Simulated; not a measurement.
# F4As4Ni4, a composed functional: a self-consistent calculation at fixed positions

Program: an electronic-structure code (development build), plane waves with its own PAW datasets. The cell is a known structure type with other elements put in, then strained and with its atoms displaced. It was generated, and needn't be a real material.

## Input

Lengths are in Å, energies in eV and positions fractional. Keys for the starting density, mixing and convergence are left out.

```yaml
crystal:
  lattice:
    - [5.327139, -0.090276, -0.034181]
    - [-0.090276, 5.410348, 0.075302]
    - [-0.034181, 0.075302, 5.240153]
  atoms:
    - { symbol: F, position: [0.638721, 0.634911, 0.653578] }
    - { symbol: F, position: [0.853346, 0.340404, 0.146326] }
    - { symbol: F, position: [0.136276, 0.824676, 0.336383] }
    - { symbol: F, position: [0.353394, 0.1575, 0.854305] }
    - { symbol: As, position: [0.407992, 0.406906, 0.415511] }
    - { symbol: As, position: [0.096879, 0.575122, 0.90245] }
    - { symbol: As, position: [0.914523, 0.10206, 0.608251] }
    - { symbol: As, position: [0.580082, 0.925852, 0.083283] }
    - { symbol: Ni, position: [0.014521, 0.007813, 0.995006] }
    - { symbol: Ni, position: [0.509489, 0.012726, 0.508142] }
    - { symbol: Ni, position: [0.500816, 0.494714, 0.984402] }
    - { symbol: Ni, position: [0.988325, 0.492079, 0.499943] }
kpoints:
  mp_grid: { grid: [4, 4, 4], shift: [0.0, 0.0, 0.5] }
magnetization:
  spin_polarized: false
scf:
  occupations: { method: fermi_dirac }
  lower_state_search: "off"
hamiltonian:
  pseudopotentials: { kind: paw }
  xc: { exchange: r2scan, correlation: pbe }
basis:
  ecutwfc: 500
```

## Result

- Free energy: -46068.4634 eV per cell, -3839.0386 eV per atom (its zero depends on the PAW datasets)
- Energy extrapolated to zero smearing: -46068.3575 eV per cell
- Valence electrons: 160
- k-points at the start of the run: 32
- Spin: not polarised

Electrons near each atom are the smooth valence density's integral over a sphere (radii in Å: F 0.96, As 1.40, Ni 1.38). The spheres may overlap, only waves up to 11 Å⁻¹ are summed, and the values aren't ionic charges.

| Atom | Electrons |
|---|---|
| F 1 | 6.76 |
| F 2 | 6.75 |
| F 3 | 6.74 |
| F 4 | 6.79 |
| As 5 | 14.17 |
| As 6 | 14.19 |
| As 7 | 14.41 |
| As 8 | 14.08 |
| Ni 9 | 17.93 |
| Ni 10 | 17.84 |
| Ni 11 | 17.94 |
| Ni 12 | 18.00 |

Long-wave Fourier components of the smooth valence density, as its integral over the cell times exp(-iG·r), in electrons:

| h k l | d, Å | Re | Im |
|---|---|---|---|
| 0 1 0 | 5.406 | -1.65 | -6.86 |
| 1 0 0 | 5.325 | -0.37 | -0.77 |
| 0 0 1 | 5.238 | 1.28 | 5.20 |
| 1 -1 0 | 3.858 | -2.26 | 9.16 |
| 0 1 1 | 3.816 | 4.20 | 8.05 |
| 1 0 -1 | 3.757 | 0.18 | -10.9 |
| 1 1 0 | 3.732 | 0.36 | 8.93 |
| 1 0 1 | 3.712 | -0.73 | 4.35 |
| 0 1 -1 | 3.711 | 0.86 | 9.94 |
| 1 -1 -1 | 3.150 | 28.4 | -7.14 |
| 1 -1 1 | 3.065 | 23.5 | 8.13 |
| 1 1 1 | 3.055 | 27.7 | -5.24 |
| 1 1 -1 | 3.024 | 24.5 | 1.60 |
| 0 2 0 | 2.703 | 60.7 | -2.60 |

This state isn't known to be the ground state.
